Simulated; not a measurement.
# Sc2Sb2, HSE06 with spin-orbit coupling: a self-consistent calculation at fixed positions

Program: an electronic-structure code (development build), plane waves with its own PAW datasets. The cell is a known structure type with other elements put in, at an estimated volume. It was generated, and needn't be a real material.

## Input

Lengths are in Å, energies in eV and positions fractional. Keys for the starting density, mixing and convergence are left out.

```yaml
crystal:
  lattice:
    - [2.114261, 3.662004, 0.0]
    - [-2.114261, 3.662004, 0.0]
    - [0.0, 0.0, 5.799413]
  atoms:
    - { symbol: Sc, position: [0.0, 0.0, 0.0] }
    - { symbol: Sc, position: [0.0, 0.0, 0.5] }
    - { symbol: Sb, position: [0.33333, 0.33334, 0.25] }
    - { symbol: Sb, position: [0.66666, 0.66667, 0.75] }
kpoints:
  mp_grid: { grid: [3, 3, 2], shift: [0, 0, 0] }
magnetization:
  noncollinear: true
  spin_orbit: true
scf:
  occupations: { method: fermi_dirac }
hamiltonian:
  pseudopotentials: { kind: paw_fr }
  xc: hse06
basis:
  ecutwfc: 420
```

## Result

The hybrid ran on the mesh above. Its free energy and density were then corrected to a 5×5×3 mesh, by adding the change that a PBE run showed between the two meshes.

- Free energy: -17248.1468 eV per cell, -4312.0367 eV per atom (its zero depends on the PAW datasets)
- Valence electrons: 52
- k-points at the start of the run: 6
- Spin: spinor wavefunctions, with every site's spin moment under 0.01 μB

Electrons near each atom are the smooth valence density's integral over a sphere (radii in Å: Sc 1.40, Sb 1.40). The spheres may overlap, only waves up to 11 Å⁻¹ are summed, and the values aren't ionic charges.

| Atom | Electrons |
|---|---|
| Sc 1 | 9.69 |
| Sc 2 | 9.69 |
| Sb 3 | 13.44 |
| Sb 4 | 13.44 |

Long-wave Fourier components of the smooth valence density, as the integral over the cell of the density times exp(-iG·r), in electrons:

| h k l | d, Å | Re | Im |
|---|---|---|---|
| 1 1 0 | 3.662 | 4.27 | 0.00 |
| 0 1 0 | 3.662 | 4.27 | 0.00 |
| 1 0 0 | 3.662 | 4.27 | 0.00 |
| 0 1 1 | 3.096 | -15.9 | 0.00 |
| 0 1 -1 | 3.096 | 15.9 | 0.00 |
| 1 0 1 | 3.096 | -15.9 | 0.00 |
| 1 0 -1 | 3.096 | 15.9 | 0.00 |
| 1 1 1 | 3.096 | 15.9 | 0.00 |
| 1 1 -1 | 3.096 | -15.9 | 0.00 |
| 0 0 2 | 2.900 | -5.35 | 0.00 |
| 0 1 2 | 2.273 | 16.2 | 0.00 |
| 0 1 -2 | 2.273 | 16.2 | 0.00 |
| 1 0 2 | 2.273 | 16.2 | 0.00 |
| 1 0 -2 | 2.273 | 16.2 | 0.00 |

This state isn't known to be the ground state.
